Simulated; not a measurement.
# LaPb3, PBE: a self-consistent calculation at fixed positions

Program: an electronic-structure code (development build), plane waves with its own PAW datasets. The cell is a known structure type with other elements put in, then strained and with its atoms displaced. It was generated, and needn't be a real material.

## Input

Lengths are in Å, energies in eV and positions fractional. Keys for the starting density, mixing and convergence are left out.

```yaml
crystal:
  lattice:
    - [4.890913, -0.042958, -0.005215]
    - [-0.042958, 4.978959, -0.031131]
    - [-0.005215, -0.031131, 5.013736]
  atoms:
    - { symbol: La, position: [0.992206, 0.019543, 0.998187] }
    - { symbol: Pb, position: [0.995621, 0.516363, 0.510154] }
    - { symbol: Pb, position: [0.482734, 0.00213, 0.519133] }
    - { symbol: Pb, position: [0.516039, 0.51535, 0.997967] }
kpoints:
  mp_grid: { grid: [4, 4, 4], shift: [0.5, 0.0, 0.0] }
magnetization:
  spin_polarized: false
scf:
  occupations: { method: cold, width: 0.02 }
  lower_state_search: "off"
hamiltonian:
  pseudopotentials: { kind: paw }
  xc: pbe
basis:
  ecutwfc: 420
```

## Result

- Free energy: -41971.0053 eV per cell, -10492.7513 eV per atom (its zero depends on the PAW datasets)
- Energy extrapolated to zero smearing: -41971.0053 eV per cell
- Valence electrons: 53
- k-points at the start of the run: 32
- Spin: not polarised

Electrons near each atom are the smooth valence density's integral over a sphere (radii in Å: La 1.40, Pb 1.40). The spheres may overlap, only waves up to 11 Å⁻¹ are summed, and the values aren't ionic charges.

| Atom | Electrons |
|---|---|
| La 1 | 8.20 |
| Pb 2 | 12.04 |
| Pb 3 | 12.04 |
| Pb 4 | 12.04 |

Long-wave Fourier components of the smooth valence density, as its integral over the cell times exp(-iG·r), in electrons:

| h k l | d, Å | Re | Im |
|---|---|---|---|
| 0 0 1 | 5.013 | -3.48 | 2.22 |
| 0 1 0 | 4.978 | -3.54 | 1.12 |
| 1 0 0 | 4.890 | -3.50 | 0.57 |
| 0 1 -1 | 3.555 | -3.64 | -1.01 |
| 1 -1 0 | 3.519 | -3.62 | -1.36 |
| 0 1 1 | 3.511 | -3.75 | -0.10 |
| 1 0 -1 | 3.505 | -3.84 | 2.33 |
| 1 0 1 | 3.497 | -3.67 | 1.29 |
| 1 1 0 | 3.459 | -3.82 | -2.19 |
| 1 -1 1 | 2.890 | 25.1 | 1.23 |
| 1 -1 -1 | 2.871 | 24.6 | 3.54 |
| 1 1 -1 | 2.861 | 24.5 | -0.35 |
| 1 1 1 | 2.833 | 24.4 | -2.65 |
| 0 0 2 | 2.507 | 20.6 | -1.96 |

This state isn't known to be the ground state.
